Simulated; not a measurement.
# Ni4Si2O8, PBE +U: a self-consistent calculation at fixed positions

Program: an electronic-structure code (development build), plane waves with its own PAW datasets. The cell matches entry 9005828 of the Crystallography Open Database, at 1.008 times its volume per atom.

## Input

Lengths are in Å, energies in eV and positions fractional. Keys for the starting density, mixing and convergence are left out.

```yaml
crystal:
  lattice:
    - [0.0, 4.05509365, 4.05509365]
    - [4.05509365, 0.0, 4.05509365]
    - [4.05509365, 4.05509365, 0.0]
  atoms:
    - { symbol: Ni, position: [0.625, 0.625, 0.625], spin: 2.0 }
    - { symbol: Ni, position: [0.125, 0.625, 0.625], spin: 2.0 }
    - { symbol: Ni, position: [0.625, 0.625, 0.125], spin: 2.0 }
    - { symbol: Ni, position: [0.625, 0.125, 0.625], spin: 2.0 }
    - { symbol: Si, position: [0.0, 0.0, 0.0] }
    - { symbol: Si, position: [0.25, 0.25, 0.25] }
    - { symbol: O, position: [0.368, 0.368, 0.368] }
    - { symbol: O, position: [0.354, 0.882, 0.882] }
    - { symbol: O, position: [0.368, 0.368, 0.896] }
    - { symbol: O, position: [0.882, 0.354, 0.882] }
    - { symbol: O, position: [0.896, 0.368, 0.368] }
    - { symbol: O, position: [0.882, 0.882, 0.882] }
    - { symbol: O, position: [0.368, 0.896, 0.368] }
    - { symbol: O, position: [0.882, 0.882, 0.354] }
kpoints:
  mp_grid: { grid: [4, 4, 4], shift: [0.0, 0.0, 0.0] }
magnetization:
  spin_polarized: true
scf:
  occupations: { method: cold, width: 0.0303 }
hamiltonian:
  pseudopotentials: { kind: paw }
  xc: pbe
  hubbard:
    projectors: all-electron-ortho-atomic
    sites: [{ species: Ni, l: d, u: 1.9, j: 0.78 }]
basis:
  ecutwfc: 420
```

## Result

- Free energy: -29171.3136 eV per cell, -2083.6653 eV per atom (its zero depends on the PAW datasets)
- Energy extrapolated to zero smearing: -29171.3136 eV per cell
- Valence electrons: 128
- k-points at the start of the run: 8
- Spin: collinear
- Total spin moment of the cell: about 8.0 μB

Electrons near each atom are the smooth valence density's integral over a sphere (radii in Å: Ni 1.38, Si 1.40, O 0.95). The spheres may overlap, only waves up to 11 Å⁻¹ are summed, and the values aren't ionic charges. The spin moments are the program's own, from other spheres that don't overlap.

| Atom | Electrons | Spin moment, μB |
|---|---|---|
| Ni 1 | 17.53 | 1.62 |
| Ni 2 | 17.53 | 1.62 |
| Ni 3 | 17.53 | 1.62 |
| Ni 4 | 17.53 | 1.62 |
| Si 5 | 6.68 | 0.01 |
| Si 6 | 6.68 | 0.01 |
| O 7 | 5.85 | 0.14 |
| O 8 | 5.85 | 0.14 |
| O 9 | 5.85 | 0.14 |
| O 10 | 5.85 | 0.14 |
| O 11 | 5.85 | 0.14 |
| O 12 | 5.85 | 0.14 |
| O 13 | 5.85 | 0.14 |
| O 14 | 5.85 | 0.14 |

Long-wave Fourier components of the smooth valence density, as its integral over the cell times exp(-iG·r), in electrons:

| h k l | d, Å | Re | Im |
|---|---|---|---|
| 0 0 1 | 4.682 | -18.0 | 18.0 |
| 0 1 0 | 4.682 | -18.0 | 18.0 |
| 1 0 0 | 4.682 | -18.0 | 18.0 |
| 1 1 1 | 4.682 | -18.0 | -18.0 |
| 0 1 -1 | 2.867 | 1.78 | 0.00 |
| 1 0 -1 | 2.867 | 1.78 | 0.00 |
| 1 1 2 | 2.867 | 1.78 | 0.00 |
| 1 2 1 | 2.867 | 1.78 | 0.00 |
| 1 -1 0 | 2.867 | 1.78 | 0.00 |
| 2 1 1 | 2.867 | 1.78 | 0.00 |
| 0 1 2 | 2.445 | 18.0 | 18.0 |
| 0 2 1 | 2.445 | 18.0 | 18.0 |
| 1 0 2 | 2.445 | 18.0 | 18.0 |
| 1 1 -1 | 2.445 | 18.0 | -18.0 |

This state isn't known to be the ground state.
